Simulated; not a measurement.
# NbFe, PBE: a self-consistent calculation at fixed positions

Program: an electronic-structure code (development build), plane waves with its own PAW datasets. The system is an isolated atom, molecule or cluster in a periodic box.

## Input

Lengths are in Å, energies in eV and positions fractional. Keys for the starting density, mixing and convergence are left out.

```yaml
crystal:
  lattice:
    - [12.529455, 0.0, 0.0]
    - [0.0, 12.918135, 0.0]
    - [0.0, 0.0, 10.562023]
  atoms:
    - { symbol: Nb, position: [0.620736455, 0.355675993, 0.560443146], spin: 5.0 }
    - { symbol: Fe, position: [0.379263545, 0.644324007, 0.439556854], spin: 4.0 }
kpoints:
  mp_grid: { grid: [1, 1, 1], shift: [0.0, 0.0, 0.0] }
magnetization:
  spin_polarized: true
scf:
  occupations: { method: gaussian, width: 0.0284 }
hamiltonian:
  pseudopotentials: { kind: paw }
  xc: pbe
basis:
  ecutwfc: 420
```

## Result

- Free energy: -9021.0164 eV per cell, -4510.5082 eV per atom (its zero depends on the PAW datasets)
- Energy extrapolated to zero smearing: -9021.0095 eV per cell
- Valence electrons: 29
- k-points at the start of the run: 1
- Spin: collinear
- Total spin moment of the cell: about 1.0 μB

Electrons near each atom are the smooth valence density's integral over a sphere (radii in Å: Nb 1.40, Fe 1.40). The spheres may overlap, only waves up to 11 Å⁻¹ are summed, and the values aren't ionic charges. The spin moments are the program's own, from other spheres that don't overlap.

| Atom | Electrons | Spin moment, μB |
|---|---|---|
| Nb 1 | 11.06 | 4.45 |
| Fe 2 | 14.72 | -3.88 |

Long-wave Fourier components of the smooth valence density, as its integral over the cell times exp(-iG·r), in electrons:

| h k l | d, Å | Re | Im |
|---|---|---|---|
| 0 1 0 | 12.918 | -17.3 | 2.59 |
| 1 0 0 | 12.530 | -20.3 | -2.27 |
| 0 0 1 | 10.562 | -25.6 | -1.24 |
| 1 1 0 | 8.994 | 26.8 | -0.50 |
| 1 -1 0 | 8.994 | -2.50 | 3.45 |
| 0 1 1 | 8.177 | 23.1 | -1.74 |
| 0 1 -1 | 8.177 | 7.55 | -3.35 |
| 1 0 1 | 8.075 | 11.2 | 3.16 |
| 1 0 -1 | 8.075 | 24.8 | 1.28 |
| 1 1 1 | 6.848 | -25.2 | -0.82 |
| 1 1 -1 | 6.848 | -22.4 | 1.80 |
| 1 -1 1 | 6.848 | 11.8 | -3.25 |
| 1 -1 -1 | 6.848 | -7.34 | -3.45 |
| 0 2 0 | 6.459 | -6.09 | -3.55 |

This state isn't known to be the ground state.
